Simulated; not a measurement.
# Y2Mn2O6, PBE: a self-consistent calculation at fixed positions

Program: an electronic-structure code (development build), plane waves with its own PAW datasets. The cell matches entry 2300162 of the Crystallography Open Database, at 1.003 times its volume per atom.

## Input

Lengths are in Å, energies in eV and positions fractional. Keys for the starting density, mixing and convergence are left out.

```yaml
crystal:
  lattice:
    - [1.817088, 3.1473, 0.0]
    - [-3.634186, 0.0, 0.0]
    - [0.0, 0.0, 11.366248]
  atoms:
    - { symbol: "Y", position: [0.0, 0.0, 0.0] }
    - { symbol: "Y", position: [0.0, 0.0, 0.5] }
    - { symbol: Mn, position: [0.66667, 0.33334, 0.25] }
    - { symbol: Mn, position: [0.33333, 0.66667, 0.75] }
    - { symbol: O, position: [0.0, 0.0, 0.25] }
    - { symbol: O, position: [0.0, 0.0, 0.75] }
    - { symbol: O, position: [0.66667, 0.33334, 0.08707] }
    - { symbol: O, position: [0.33333, 0.66667, 0.58707] }
    - { symbol: O, position: [0.66667, 0.33334, 0.41293] }
    - { symbol: O, position: [0.33334, 0.66667, 0.91293] }
kpoints:
  mp_grid: { grid: [6, 6, 2], shift: [0.0, 0.0, 0.5] }
magnetization:
  spin_polarized: false
scf:
  occupations: { method: fermi_dirac }
  lower_state_search: "off"
hamiltonian:
  pseudopotentials: { kind: paw }
  xc: pbe
basis:
  ecutwfc: 420
```

## Result

- Free energy: -18907.1641 eV per cell, -1890.7164 eV per atom (its zero depends on the PAW datasets)
- Energy extrapolated to zero smearing: -18906.8718 eV per cell
- Valence electrons: 88
- k-points at the start of the run: 7
- Spin: not polarised

Electrons near each atom are the smooth valence density's integral over a sphere (radii in Å: Y 1.40, Mn 1.40, O 0.95). The spheres may overlap, only waves up to 11 Å⁻¹ are summed, and the values aren't ionic charges.

| Atom | Electrons |
|---|---|
| Y 1 | 8.93 |
| Y 2 | 8.93 |
| Mn 3 | 15.04 |
| Mn 4 | 15.04 |
| O 5 | 5.56 |
| O 6 | 5.56 |
| O 7 | 5.75 |
| O 8 | 5.75 |
| O 9 | 5.75 |
| O 10 | 5.75 |

Long-wave Fourier components of the smooth valence density, as its integral over the cell times exp(-iG·r), in electrons:

| h k l | d, Å | Re | Im |
|---|---|---|---|
| 0 0 2 | 5.683 | -10.3 | 0.00 |
| 0 1 0 | 3.147 | 0.38 | 0.00 |
| 1 0 0 | 3.147 | 0.38 | 0.00 |
| 1 -1 0 | 3.147 | 0.38 | 0.00 |
| 0 1 1 | 3.033 | -26.2 | 0.00 |
| 0 1 -1 | 3.033 | 26.2 | 0.00 |
| 1 0 1 | 3.033 | 26.2 | 0.00 |
| 1 0 -1 | 3.033 | -26.2 | 0.00 |
| 1 -1 1 | 3.033 | -26.2 | 0.00 |
| 1 -1 -1 | 3.033 | 26.2 | 0.00 |
| 0 0 4 | 2.842 | 28.3 | 0.00 |
| 0 1 2 | 2.753 | 6.92 | 0.00 |
| 0 1 -2 | 2.753 | 6.92 | 0.00 |
| 1 0 2 | 2.753 | 6.92 | 0.00 |

This state isn't known to be the ground state.
